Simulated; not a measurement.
# Cs2Ge2, PBE: a self-consistent calculation at fixed positions

Program: an electronic-structure code (development build), plane waves with its own PAW datasets. The cell is a known structure type with other elements put in, then strained and with its atoms displaced. It was generated, and needn't be a real material.

## Input

Lengths are in Å, energies in eV and positions fractional. Keys for the starting density, mixing and convergence are left out.

```yaml
crystal:
  lattice:
    - [5.217118, 0.047793, 0.006718]
    - [2.552098, -6.17808, -0.033848]
    - [-0.005825, -0.027309, -4.635495]
  atoms:
    - { symbol: Cs, position: [0.154918, 0.72687, 0.779747] }
    - { symbol: Cs, position: [0.825222, 0.267008, 0.305621] }
    - { symbol: Ge, position: [0.480743, 0.116575, 0.735011] }
    - { symbol: Ge, position: [0.598144, 0.819663, 0.193988] }
kpoints:
  mp_grid: { grid: [4, 3, 4], shift: [0.5, 0.5, 0.5] }
magnetization:
  spin_polarized: false
scf:
  occupations: { method: methfessel_paxton, width: 0.032 }
  lower_state_search: "off"
hamiltonian:
  pseudopotentials: { kind: paw }
  xc: pbe
basis:
  ecutwfc: 420
```

## Result

- Free energy: -19930.3398 eV per cell, -4982.5849 eV per atom (its zero depends on the PAW datasets)
- Energy extrapolated to zero smearing: -19930.3398 eV per cell
- Valence electrons: 46
- k-points at the start of the run: 24
- Spin: not polarised

Electrons near each atom are the smooth valence density's integral over a sphere (radii in Å: Cs 1.40, Ge 1.40). The spheres may overlap, only waves up to 11 Å⁻¹ are summed, and the values aren't ionic charges.

| Atom | Electrons |
|---|---|
| Cs 1 | 6.73 |
| Cs 2 | 6.73 |
| Ge 3 | 12.66 |
| Ge 4 | 12.66 |

Long-wave Fourier components of the smooth valence density, as its integral over the cell times exp(-iG·r), in electrons:

| h k l | d, Å | Re | Im |
|---|---|---|---|
| 0 1 0 | 6.201 | 13.2 | 2.98 |
| 1 0 0 | 4.840 | -15.9 | 5.86 |
| 1 1 0 | 4.777 | -11.3 | 1.67 |
| 0 0 1 | 4.635 | 2.11 | 0.91 |
| 0 1 1 | 3.734 | 9.10 | 9.82 |
| 0 1 -1 | 3.692 | -7.36 | 2.76 |
| 1 0 -1 | 3.359 | -15.0 | 2.34 |
| 1 0 1 | 3.336 | 10.7 | -1.35 |
| 1 1 1 | 3.331 | -17.8 | -1.38 |
| 1 1 -1 | 3.323 | 12.2 | -1.00 |
| 1 -1 0 | 3.269 | -11.2 | 2.05 |
| 1 2 0 | 3.212 | -6.21 | -0.69 |
| 0 2 0 | 3.100 | -11.5 | -2.50 |
| 1 -1 -1 | 2.685 | -15.3 | 10.7 |

This state isn't known to be the ground state.
